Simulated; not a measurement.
# GeBaAg2Se4, r2SCAN: a self-consistent calculation at fixed positions

Program: an electronic-structure code (development build), plane waves with its own PAW datasets. The cell is strained, with displaced atoms. It was generated, and needn't be a real material.

## Input

Lengths are in Å, energies in eV and positions fractional. Keys for the starting density, mixing and convergence are left out.

```yaml
crystal:
  lattice:
    - [-3.693989, 3.521657, 4.297075]
    - [3.432384, -3.60814, 4.149457]
    - [3.89531, 3.803778, -4.373183]
  atoms:
    - { symbol: Ge, position: [0.528893, 0.518751, 0.028334] }
    - { symbol: Ba, position: [0.007204, 0.002084, 0.003229] }
    - { symbol: Ag, position: [0.698427, 0.209887, 0.518545] }
    - { symbol: Ag, position: [0.296764, 0.789603, 0.481128] }
    - { symbol: Se, position: [0.847733, 0.86037, 0.37838] }
    - { symbol: Se, position: [0.477816, 0.4595, 0.608827] }
    - { symbol: Se, position: [0.157436, 0.51759, 0.009779] }
    - { symbol: Se, position: [0.529933, 0.139798, 0.991851] }
kpoints:
  mp_grid: { grid: [4, 4, 4], shift: [0.0, 0.5, 0.5] }
magnetization:
  spin_polarized: false
scf:
  occupations: { method: fermi_dirac, width: 0.0479 }
  lower_state_search: "off"
hamiltonian:
  pseudopotentials: { kind: paw }
  xc: r2scan
basis:
  ecutwfc: 500
```

## Result

- Free energy: -47393.9954 eV per cell, -5924.2494 eV per atom (its zero depends on the PAW datasets)
- Energy extrapolated to zero smearing: -47393.9954 eV per cell
- Valence electrons: 126
- k-points at the start of the run: 32
- Spin: not polarised

Electrons near each atom are the smooth valence density's integral over a sphere (radii in Å: Ge 1.40, Ba 1.40, Ag 1.40, Se 1.40). The spheres may overlap, only waves up to 11 Å⁻¹ are summed, and the values aren't ionic charges.

| Atom | Electrons |
|---|---|
| Ge 1 | 13.08 |
| Ba 2 | 7.29 |
| Ag 3 | 18.03 |
| Ag 4 | 17.91 |
| Se 5 | 15.18 |
| Se 6 | 15.05 |
| Se 7 | 15.08 |
| Se 8 | 15.05 |

Long-wave Fourier components of the smooth valence density, as the integral over the cell of the density times exp(-iG·r), in electrons:

| h k l | d, Å | Re | Im |
|---|---|---|---|
| 1 0 -1 | 5.697 | -0.98 | -0.22 |
| 0 1 -1 | 5.577 | -28.6 | -1.52 |
| 1 0 0 | 5.478 | -27.2 | 2.11 |
| 0 1 0 | 5.365 | -6.72 | -0.69 |
| 0 0 1 | 5.314 | -7.25 | -3.28 |
| 1 -1 0 | 5.039 | -6.21 | -0.07 |
| 1 1 -1 | 4.217 | -31.9 | -1.82 |
| 1 -1 1 | 3.658 | 10.5 | -1.09 |
| 1 -1 -1 | 3.655 | 5.24 | 4.27 |
| 1 1 -2 | 3.399 | 31.3 | 36.5 |
| 2 0 -1 | 3.281 | 28.9 | -37.1 |
| 1 1 0 | 3.215 | 32.5 | 32.7 |
| 0 2 -1 | 3.188 | 33.2 | -33.4 |
| 1 0 -2 | 3.176 | -14.3 | -24.9 |

This state isn't known to be the ground state.
